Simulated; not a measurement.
# Bi4O10Ge2, a composed functional: a self-consistent calculation at fixed positions

Program: an electronic-structure code (development build), plane waves with its own PAW datasets. The cell is strained, with displaced atoms. It was generated, and needn't be a real material.

## Input

Lengths are in Å, energies in eV and positions fractional. Keys for the starting density, mixing and convergence are left out.

```yaml
crystal:
  lattice:
    - [-0.006174, 5.426627, -0.011686]
    - [7.727253, -2.722117, 0.017351]
    - [-0.007898, 0.011438, -5.308483]
  atoms:
    - { symbol: Bi, position: [0.406463, 0.330134, 0.75887] }
    - { symbol: Bi, position: [0.620105, 0.674709, 0.250009] }
    - { symbol: Bi, position: [0.05332, 0.659505, 0.747673] }
    - { symbol: Bi, position: [0.962964, 0.333253, 0.252859] }
    - { symbol: O, position: [0.579305, 0.00535, 0.479991] }
    - { symbol: O, position: [0.426841, 0.013259, 0.98274] }
    - { symbol: O, position: [0.257901, 0.182469, 0.329665] }
    - { symbol: O, position: [0.737471, 0.803633, 0.816823] }
    - { symbol: O, position: [0.089491, 0.805426, 0.338232] }
    - { symbol: O, position: [0.933126, 0.192534, 0.829992] }
    - { symbol: Ge, position: [0.682358, 0.002003, 0.797432] }
    - { symbol: Ge, position: [0.310686, 0.997371, 0.28085] }
    - { symbol: O, position: [0.73183, 0.501217, 0.528981] }
    - { symbol: O, position: [0.271667, 0.491876, 0.044138] }
    - { symbol: O, position: [0.234574, 0.49036, 0.525283] }
    - { symbol: O, position: [0.758757, 0.502562, 0.031225] }
kpoints:
  mp_grid: { grid: [4, 3, 4], shift: [0.5, 0.0, 0.5] }
magnetization:
  spin_polarized: false
scf:
  occupations: { method: gaussian, width: 0.0159 }
  lower_state_search: "off"
hamiltonian:
  pseudopotentials: { kind: paw }
  xc:
    exchange: { pbe: { weight: 1.0, kappa: 1.249, mu: 0.1229 } }
    correlation: pbe
basis:
  ecutwfc: 420
```

## Result

- Free energy: -63006.3242 eV per cell, -3937.8953 eV per atom (its zero depends on the PAW datasets)
- Energy extrapolated to zero smearing: -63006.3242 eV per cell
- Valence electrons: 148
- k-points at the start of the run: 24
- Spin: not polarised

Electrons near each atom are the smooth valence density's integral over a sphere (radii in Å: Bi 1.40, O 0.95, Ge 1.40). The spheres may overlap, only waves up to 11 Å⁻¹ are summed, and the values aren't ionic charges.

| Atom | Electrons |
|---|---|
| Bi 1 | 12.69 |
| Bi 2 | 12.71 |
| Bi 3 | 12.74 |
| Bi 4 | 12.83 |
| O 5 | 5.79 |
| O 6 | 5.90 |
| O 7 | 5.79 |
| O 8 | 5.69 |
| O 9 | 5.78 |
| O 10 | 5.73 |
| Ge 11 | 15.20 |
| Ge 12 | 15.81 |
| O 13 | 5.70 |
| O 14 | 5.71 |
| O 15 | 5.69 |
| O 16 | 5.69 |

Long-wave Fourier components of the smooth valence density, as the integral over the cell of the density times exp(-iG·r), in electrons:

| h k l | d, Å | Re | Im |
|---|---|---|---|
| 0 1 0 | 7.724 | -3.64 | -1.08 |
| 0 0 1 | 5.308 | 0.62 | -0.81 |
| 1 -1 0 | 5.123 | -5.36 | -0.95 |
| 1 0 0 | 5.116 | -6.43 | -0.30 |
| 0 1 -1 | 4.381 | 0.07 | -0.79 |
| 0 1 1 | 4.369 | 1.37 | -1.95 |
| 0 2 0 | 3.862 | 16.5 | -1.07 |
| 1 -2 0 | 3.740 | -26.7 | -0.19 |
| 1 1 0 | 3.731 | -27.4 | -0.12 |
| 1 -1 1 | 3.696 | -8.96 | 5.38 |
| 1 0 1 | 3.689 | -16.3 | 5.68 |
| 1 0 -1 | 3.678 | 13.0 | 7.84 |
| 1 -1 -1 | 3.677 | 10.5 | 7.00 |
| 0 2 -1 | 3.127 | -0.28 | -0.16 |

This state isn't known to be the ground state.
